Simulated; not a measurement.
# Bi2Cd2La2S4, r2SCAN: a self-consistent calculation at fixed positions

Program: an electronic-structure code (development build), plane waves with its own PAW datasets. The cell is a known structure type with other elements put in, at an estimated volume. It was generated, and needn't be a real material.

## Input

Lengths are in Å, energies in eV and positions fractional. Keys for the starting density, mixing and convergence are left out.

```yaml
crystal:
  lattice:
    - [0.0, 4.038489, 0.0]
    - [6.531339, -2.019244, 0.0]
    - [0.180152, 0.0, -9.645596]
  atoms:
    - { symbol: Bi, position: [0.28313, 0.56626, 0.30409] }
    - { symbol: Bi, position: [0.71687, 0.43374, 0.69591] }
    - { symbol: Cd, position: [0.0, 0.0, 0.5] }
    - { symbol: Cd, position: [0.0, 0.0, 0.0] }
    - { symbol: La, position: [0.63792, 0.27584, 0.0724] }
    - { symbol: La, position: [0.36208, 0.72416, 0.9276] }
    - { symbol: S, position: [0.9196, 0.8392, 0.2559] }
    - { symbol: S, position: [0.0804, 0.1608, 0.7441] }
    - { symbol: S, position: [0.3567, 0.7134, 0.5534] }
    - { symbol: S, position: [0.6433, 0.2866, 0.4466] }
kpoints:
  mp_grid: { grid: [5, 3, 2], shift: [0.0, 0.5, 0.0] }
magnetization:
  spin_polarized: false
scf:
  occupations: { method: fermi_dirac }
  lower_state_search: "off"
hamiltonian:
  pseudopotentials: { kind: paw }
  xc: r2scan
basis:
  ecutwfc: 500
```

## Result

- Free energy: -57511.7722 eV per cell, -5751.1772 eV per atom (its zero depends on the PAW datasets)
- Energy extrapolated to zero smearing: -57511.6492 eV per cell
- Valence electrons: 116
- k-points at the start of the run: 16
- Spin: not polarised

Electrons near each atom are the smooth valence density's integral over a sphere (radii in Å: Bi 1.40, Cd 1.40, La 1.40, S 1.32). The spheres may overlap, only waves up to 11 Å⁻¹ are summed, and the values aren't ionic charges.

| Atom | Electrons |
|---|---|
| Bi 1 | 12.75 |
| Bi 2 | 12.75 |
| Cd 3 | 18.63 |
| Cd 4 | 19.20 |
| La 5 | 8.30 |
| La 6 | 8.30 |
| S 7 | 5.31 |
| S 8 | 5.31 |
| S 9 | 5.30 |
| S 10 | 5.30 |

Long-wave Fourier components of the smooth valence density, as its integral over the cell times exp(-iG·r), in electrons:

| h k l | d, Å | Re | Im |
|---|---|---|---|
| 0 0 1 | 9.646 | -2.60 | 0.00 |
| 0 1 0 | 6.530 | 13.3 | 0.00 |
| 0 1 1 | 5.455 | 14.3 | 0.00 |
| 0 1 -1 | 5.361 | -0.38 | 0.00 |
| 0 0 2 | 4.823 | 23.3 | 0.00 |
| 0 1 2 | 3.915 | 28.9 | 0.00 |
| 1 -1 0 | 3.858 | 21.5 | 0.00 |
| 1 0 0 | 3.858 | 21.5 | 0.00 |
| 0 1 -2 | 3.845 | 48.4 | 0.00 |
| 1 -1 -1 | 3.589 | -9.56 | 0.00 |
| 1 0 1 | 3.589 | -9.56 | 0.00 |
| 1 0 -1 | 3.575 | 7.88 | 0.00 |
| 1 -1 1 | 3.575 | 7.87 | 0.00 |
| 0 2 0 | 3.265 | 23.5 | 0.00 |

This state isn't known to be the ground state.
